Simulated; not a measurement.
# Zr6Ag4, r2SCAN: a self-consistent calculation at fixed positions

Program: an electronic-structure code (development build), plane waves with its own PAW datasets. The cell is a known structure type with other elements put in, at an estimated volume, with no exact symmetry. It was generated, and needn't be a real material.

## Input

Lengths are in Å, energies in eV and positions fractional. Keys for the starting density, mixing and convergence are left out.

```yaml
crystal:
  lattice:
    - [7.27118085, -0.05129412, 0.00193119]
    - [-0.05129412, 7.27156608, 0.06449784]
    - [0.00103064, 0.03441761, 3.8047736]
  atoms:
    - { symbol: Zr, position: [0.115664, 0.697554, 0.482174] }
    - { symbol: Zr, position: [0.271407, 0.138728, 0.51343] }
    - { symbol: Zr, position: [0.806971, 0.348501, 0.474345] }
    - { symbol: Zr, position: [0.647529, 0.819773, 0.530669] }
    - { symbol: Ag, position: [0.391219, 0.887347, 0.987085] }
    - { symbol: Ag, position: [0.143495, 0.366932, 0.015192] }
    - { symbol: Ag, position: [0.659669, 0.147917, 0.98038] }
    - { symbol: Ag, position: [0.848362, 0.606832, 0.998099] }
    - { symbol: Zr, position: [0.977602, 0.994731, 0.954252] }
    - { symbol: Zr, position: [0.468177, 0.478307, 0.995163] }
kpoints:
  mp_grid: { grid: [3, 3, 5], shift: [0.5, 0.5, 0.5] }
magnetization:
  spin_polarized: false
scf:
  occupations: { method: cold, width: 0.0137 }
  lower_state_search: "off"
hamiltonian:
  pseudopotentials: { kind: paw }
  xc: r2scan
basis:
  ecutwfc: 500
```

## Result

- Free energy: -55582.3517 eV per cell, -5558.2352 eV per atom (its zero depends on the PAW datasets)
- Energy extrapolated to zero smearing: -55582.3517 eV per cell
- Valence electrons: 148
- k-points at the start of the run: 23
- Spin: not polarised

Electrons near each atom are the smooth valence density's integral over a sphere (radii in Å: Zr 1.40, Ag 1.40). The spheres may overlap, only waves up to 11 Å⁻¹ are summed, and the values aren't ionic charges.

| Atom | Electrons |
|---|---|
| Zr 1 | 9.95 |
| Zr 2 | 10.06 |
| Zr 3 | 10.10 |
| Zr 4 | 9.98 |
| Ag 5 | 18.45 |
| Ag 6 | 18.50 |
| Ag 7 | 18.52 |
| Ag 8 | 18.55 |
| Zr 9 | 10.14 |
| Zr 10 | 10.00 |

Long-wave Fourier components of the smooth valence density, as its integral over the cell times exp(-iG·r), in electrons:

| h k l | d, Å | Re | Im |
|---|---|---|---|
| 1 0 0 | 7.271 | 1.96 | 4.51 |
| 0 1 0 | 7.270 | 0.16 | -2.97 |
| 1 -1 0 | 5.178 | -17.1 | -2.68 |
| 1 1 0 | 5.105 | -19.4 | -5.63 |
| 0 0 1 | 3.804 | 43.0 | 4.13 |
| 2 0 0 | 3.635 | -11.1 | -2.03 |
| 0 2 0 | 3.635 | 0.17 | 4.02 |
| 0 1 1 | 3.396 | -4.00 | -0.01 |
| 1 0 1 | 3.372 | -6.22 | -0.07 |
| 1 0 -1 | 3.370 | -2.08 | 5.03 |
| 0 1 -1 | 3.346 | -1.22 | -12.1 |
| 2 -1 0 | 3.270 | 21.5 | -14.2 |
| 1 -2 0 | 3.270 | -22.2 | 4.75 |
| 2 1 0 | 3.233 | -16.6 | 12.0 |

This state isn't known to be the ground state.
